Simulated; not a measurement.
# Pd2Ge2, a composed functional: a self-consistent calculation at fixed positions

Program: an electronic-structure code (development build), plane waves with its own PAW datasets. The cell is a crystal's, with a point defect. It was generated, and needn't be a real material.

## Input

Lengths are in Å, energies in eV and positions fractional. Keys for the starting density, mixing and convergence are left out.

```yaml
crystal:
  lattice:
    - [0.035013, 4.310852, 0.033415]
    - [4.44042, 0.035013, 0.047636]
    - [2.181684, 2.133629, -4.998803]
  atoms:
    - { symbol: Pd, position: [0.765903, 0.267532, 0.500321] }
    - { symbol: Pd, position: [0.211957, 0.746239, 0.504209] }
    - { symbol: Ge, position: [0.418748, 0.355087, 0.228073] }
    - { symbol: Ge, position: [0.656934, 0.606347, 0.743147] }
kpoints:
  mp_grid: { grid: [5, 5, 4], shift: [0.5, 0.0, 0.0] }
magnetization:
  spin_polarized: false
scf:
  occupations: { method: fermi_dirac }
  lower_state_search: "off"
hamiltonian:
  pseudopotentials: { kind: paw }
  xc: { exchange: { rpbe: 0.23, rpw86: 0.77 }, correlation: lda }
basis:
  ecutwfc: 420
```

## Result

- Free energy: -22835.1980 eV per cell, -5708.7995 eV per atom (its zero depends on the PAW datasets)
- Energy extrapolated to zero smearing: -22835.1645 eV per cell
- Valence electrons: 64
- k-points at the start of the run: 51
- Spin: not polarised

Electrons near each atom are the smooth valence density's integral over a sphere (radii in Å: Pd 1.40, Ge 1.40). The spheres may overlap, only waves up to 11 Å⁻¹ are summed, and the values aren't ionic charges.

| Atom | Electrons |
|---|---|
| Pd 1 | 17.36 |
| Pd 2 | 17.40 |
| Ge 3 | 12.94 |
| Ge 4 | 13.22 |

Long-wave Fourier components of the smooth valence density, as its integral over the cell times exp(-iG·r), in electrons:

| h k l | d, Å | Re | Im |
|---|---|---|---|
| 0 0 1 | 5.038 | -29.4 | 0.55 |
| 0 1 0 | 4.095 | -17.5 | -1.80 |
| 0 1 1 | 4.030 | -14.6 | -3.53 |
| 1 0 0 | 3.985 | -11.0 | 4.13 |
| 1 0 1 | 3.941 | -19.9 | 2.05 |
| 1 1 1 | 3.117 | -3.69 | -0.81 |
| 1 -1 0 | 3.068 | -5.15 | -9.61 |
| 0 1 -1 | 2.707 | 14.0 | 0.34 |
| 1 1 0 | 2.682 | 21.2 | 0.48 |
| 1 0 -1 | 2.669 | 7.16 | -4.07 |
| 0 1 2 | 2.651 | 9.98 | 3.44 |
| 1 0 2 | 2.630 | 14.9 | -0.57 |
| 1 -1 1 | 2.625 | 20.7 | 2.06 |
| 1 1 2 | 2.620 | 21.4 | 0.04 |

This state isn't known to be the ground state.
